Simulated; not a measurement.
# GdNi2B2, PBEsol: a self-consistent calculation at fixed positions

Program: an electronic-structure code (development build), plane waves with its own PAW datasets. The cell is a known structure type with other elements put in, then strained and with its atoms displaced. It was generated, and needn't be a real material.

## Input

Lengths are in Å, energies in eV and positions fractional. Keys for the starting density, mixing and convergence are left out.

```yaml
crystal:
  lattice:
    - [-0.008831, 3.68425, 0.010711]
    - [3.56065, -0.008831, -0.011262]
    - [1.79069, 1.823652, -4.705567]
  atoms:
    - { symbol: Gd, position: [0.959189, 0.972773, 0.096564] }
    - { symbol: Ni, position: [0.793225, 0.312971, 0.50309] }
    - { symbol: Ni, position: [0.204699, 0.694917, 0.510635] }
    - { symbol: B, position: [0.442653, 0.373988, 0.191804] }
    - { symbol: B, position: [0.611458, 0.661819, 0.720889] }
kpoints:
  mp_grid: { grid: [5, 5, 4], shift: [0.5, 0.5, 0.0] }
magnetization:
  spin_polarized: false
scf:
  occupations: { method: gaussian, width: 0.05 }
  lower_state_search: "off"
hamiltonian:
  pseudopotentials: { kind: paw }
  xc: pbesol
basis:
  ecutwfc: 420
```

## Result

- Free energy: -21135.3548 eV per cell, -4227.0710 eV per atom (its zero depends on the PAW datasets)
- Energy extrapolated to zero smearing: -21135.3196 eV per cell
- Valence electrons: 60
- k-points at the start of the run: 51
- Spin: not polarised

Electrons near each atom are the smooth valence density's integral over a sphere (radii in Å: Gd 1.40, Ni 1.38, B 1.15). The spheres may overlap, only waves up to 11 Å⁻¹ are summed, and the values aren't ionic charges.

| Atom | Electrons |
|---|---|
| Gd 1 | 16.17 |
| Ni 2 | 18.38 |
| Ni 3 | 18.29 |
| B 4 | 2.68 |
| B 5 | 2.75 |

Long-wave Fourier components of the smooth valence density, as its integral over the cell times exp(-iG·r), in electrons:

| h k l | d, Å | Re | Im |
|---|---|---|---|
| 0 0 1 | 4.705 | -19.8 | -6.59 |
| 1 0 0 | 3.438 | 16.5 | 3.53 |
| 1 0 1 | 3.424 | 1.85 | -3.93 |
| 0 1 1 | 3.337 | 17.5 | -5.98 |
| 0 1 0 | 3.323 | -0.99 | 2.40 |
| 1 -1 0 | 2.567 | -14.1 | -0.22 |
| 1 1 1 | 2.554 | -9.32 | -0.35 |
| 1 0 -1 | 2.395 | -1.08 | 5.68 |
| 1 0 2 | 2.381 | 11.4 | -6.72 |
| 0 1 2 | 2.361 | -2.74 | -5.92 |
| 0 0 2 | 2.353 | 24.9 | -10.6 |
| 0 1 -1 | 2.346 | 15.9 | 5.40 |
| 1 -1 -1 | 2.261 | 29.4 | 6.48 |
| 1 1 2 | 2.245 | 24.1 | -7.40 |

This state isn't known to be the ground state.
